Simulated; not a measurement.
# Hg2Ba2Pb2, PBEsol: a self-consistent calculation at fixed positions

Program: an electronic-structure code (development build), plane waves with its own PAW datasets. The cell is a known structure type with other elements put in, at an estimated volume, with no exact symmetry. It was generated, and needn't be a real material.

## Input

Lengths are in Å, energies in eV and positions fractional. Keys for the starting density, mixing and convergence are left out.

```yaml
crystal:
  lattice:
    - [5.18331626, -0.0497216, -0.06395654]
    - [-2.634719, 4.36205329, 0.0649947]
    - [-0.1278722, 0.07622588, 10.17509598]
  atoms:
    - { symbol: Hg, position: [0.360529, 0.641162, 0.226283] }
    - { symbol: Hg, position: [0.67867, 0.308188, 0.748061] }
    - { symbol: Ba, position: [0.997017, 0.020933, 0.993461] }
    - { symbol: Ba, position: [0.04472, 0.048024, 0.484652] }
    - { symbol: Pb, position: [0.369321, 0.742511, 0.754376] }
    - { symbol: Pb, position: [0.65368, 0.291312, 0.241619] }
kpoints:
  mp_grid: { grid: [4, 4, 2], shift: [0.5, 0.0, 0.0] }
magnetization:
  spin_polarized: false
scf:
  occupations: { method: fermi_dirac, width: 0.1024 }
  lower_state_search: "off"
hamiltonian:
  pseudopotentials: { kind: paw }
  xc: pbesol
basis:
  ecutwfc: 420
```

## Result

- Free energy: -62573.2667 eV per cell, -10428.8778 eV per atom (its zero depends on the PAW datasets)
- Energy extrapolated to zero smearing: -62573.2329 eV per cell
- Valence electrons: 88
- k-points at the start of the run: 16
- Spin: not polarised

Electrons near each atom are the smooth valence density's integral over a sphere (radii in Å: Hg 1.40, Ba 1.40, Pb 1.40). The spheres may overlap, only waves up to 11 Å⁻¹ are summed, and the values aren't ionic charges.

| Atom | Electrons |
|---|---|
| Hg 1 | 18.60 |
| Hg 2 | 18.69 |
| Ba 3 | 7.32 |
| Ba 4 | 7.30 |
| Pb 5 | 12.19 |
| Pb 6 | 12.09 |

Long-wave Fourier components of the smooth valence density, as the integral over the cell of the density times exp(-iG·r), in electrons:

| h k l | d, Å | Re | Im |
|---|---|---|---|
| 0 0 1 | 10.172 | 3.71 | -0.26 |
| 0 0 2 | 5.086 | -42.0 | -4.13 |
| 1 -1 0 | 4.486 | -16.6 | 4.58 |
| 1 0 0 | 4.411 | -18.7 | 1.57 |
| 0 1 0 | 4.336 | -7.79 | -4.58 |
| 1 -1 -1 | 4.149 | -12.4 | 11.3 |
| 1 0 -1 | 4.067 | 8.77 | -1.83 |
| 1 -1 1 | 4.061 | 10.7 | -5.49 |
| 1 0 1 | 4.027 | -12.0 | 1.52 |
| 0 1 1 | 4.010 | 5.37 | 8.37 |
| 0 1 -1 | 3.968 | -7.94 | -3.24 |
| 1 -1 -2 | 3.414 | 28.9 | -4.25 |
| 0 0 3 | 3.391 | -7.26 | -2.10 |
| 1 0 -2 | 3.355 | 34.0 | -7.95 |

This state isn't known to be the ground state.
